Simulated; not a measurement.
# Pd4Se8Rb2Cu2, PBE: a self-consistent calculation at fixed positions

Program: an electronic-structure code (development build), plane waves with its own PAW datasets. The cell is a known structure type with other elements put in, then strained and with its atoms displaced. It was generated, and needn't be a real material.

## Input

Lengths are in Å, energies in eV and positions fractional. Keys for the starting density, mixing and convergence are left out.

```yaml
crystal:
  lattice:
    - [3.867264, 0.025367, 0.009081]
    - [1.890315, -6.674743, 0.029042]
    - [-0.031472, 0.049727, -13.614248]
  atoms:
    - { symbol: Pd, position: [0.35434, 0.254279, 0.931664] }
    - { symbol: Pd, position: [0.661194, 0.729832, 0.436876] }
    - { symbol: Pd, position: [0.660839, 0.725202, 0.06308] }
    - { symbol: Pd, position: [0.386436, 0.2536, 0.557526] }
    - { symbol: Se, position: [0.991265, 0.010725, 0.000437] }
    - { symbol: Se, position: [0.993106, 0.020423, 0.504898] }
    - { symbol: Rb, position: [0.095089, 0.791681, 0.747674] }
    - { symbol: Rb, position: [0.886204, 0.226065, 0.252209] }
    - { symbol: Se, position: [0.43873, 0.132512, 0.748703] }
    - { symbol: Se, position: [0.572131, 0.876778, 0.253567] }
    - { symbol: Se, position: [0.28614, 0.479567, 0.383938] }
    - { symbol: Se, position: [0.725502, 0.518154, 0.889505] }
    - { symbol: Se, position: [0.746349, 0.518037, 0.599572] }
    - { symbol: Se, position: [0.276054, 0.473656, 0.116702] }
    - { symbol: Cu, position: [0.852559, 0.319935, 0.746824] }
    - { symbol: Cu, position: [0.159788, 0.683157, 0.251953] }
kpoints:
  mp_grid: { grid: [5, 3, 2], shift: [0.0, 0.0, 0.0] }
magnetization:
  spin_polarized: false
scf:
  occupations: { method: fermi_dirac, width: 0.0333 }
  lower_state_search: "off"
hamiltonian:
  pseudopotentials: { kind: paw }
  xc: pbe
basis:
  ecutwfc: 420
```

## Result

- Free energy: -91432.4131 eV per cell, -5714.5258 eV per atom (its zero depends on the PAW datasets)
- Energy extrapolated to zero smearing: -91432.3877 eV per cell
- Valence electrons: 256
- k-points at the start of the run: 16
- Spin: not polarised

Electrons near each atom are the smooth valence density's integral over a sphere (radii in Å: Pd 1.40, Se 1.40, Rb 1.40, Cu 1.40). The spheres may overlap, only waves up to 11 Å⁻¹ are summed, and the values aren't ionic charges.

| Atom | Electrons |
|---|---|
| Pd 1 | 17.10 |
| Pd 2 | 17.10 |
| Pd 3 | 17.04 |
| Pd 4 | 17.17 |
| Se 5 | 14.82 |
| Se 6 | 14.88 |
| Rb 7 | 7.55 |
| Rb 8 | 7.59 |
| Se 9 | 15.18 |
| Se 10 | 15.15 |
| Se 11 | 15.03 |
| Se 12 | 14.98 |
| Se 13 | 14.97 |
| Se 14 | 14.99 |
| Cu 15 | 18.85 |
| Cu 16 | 18.94 |

Long-wave Fourier components of the smooth valence density, as its integral over the cell times exp(-iG·r), in electrons:

| h k l | d, Å | Re | Im |
|---|---|---|---|
| 0 0 1 | 13.614 | -2.47 | -1.33 |
| 0 0 2 | 6.807 | 5.78 | 1.20 |
| 0 1 0 | 6.687 | -25.7 | -4.77 |
| 0 1 -1 | 6.019 | -58.2 | -2.42 |
| 0 1 1 | 5.984 | 58.5 | 3.93 |
| 0 1 -2 | 4.788 | 7.10 | -1.14 |
| 0 1 2 | 4.753 | 6.07 | -2.73 |
| 0 0 3 | 4.538 | -1.97 | 3.59 |
| 0 1 -3 | 3.768 | -5.36 | 1.74 |
| 0 1 3 | 3.742 | 10.6 | 4.91 |
| 1 0 0 | 3.728 | -10.9 | 5.43 |
| 1 1 0 | 3.702 | -12.8 | 0.99 |
| 1 0 -1 | 3.598 | 25.4 | -3.83 |
| 1 0 1 | 3.593 | -22.8 | -0.48 |

This state isn't known to be the ground state.
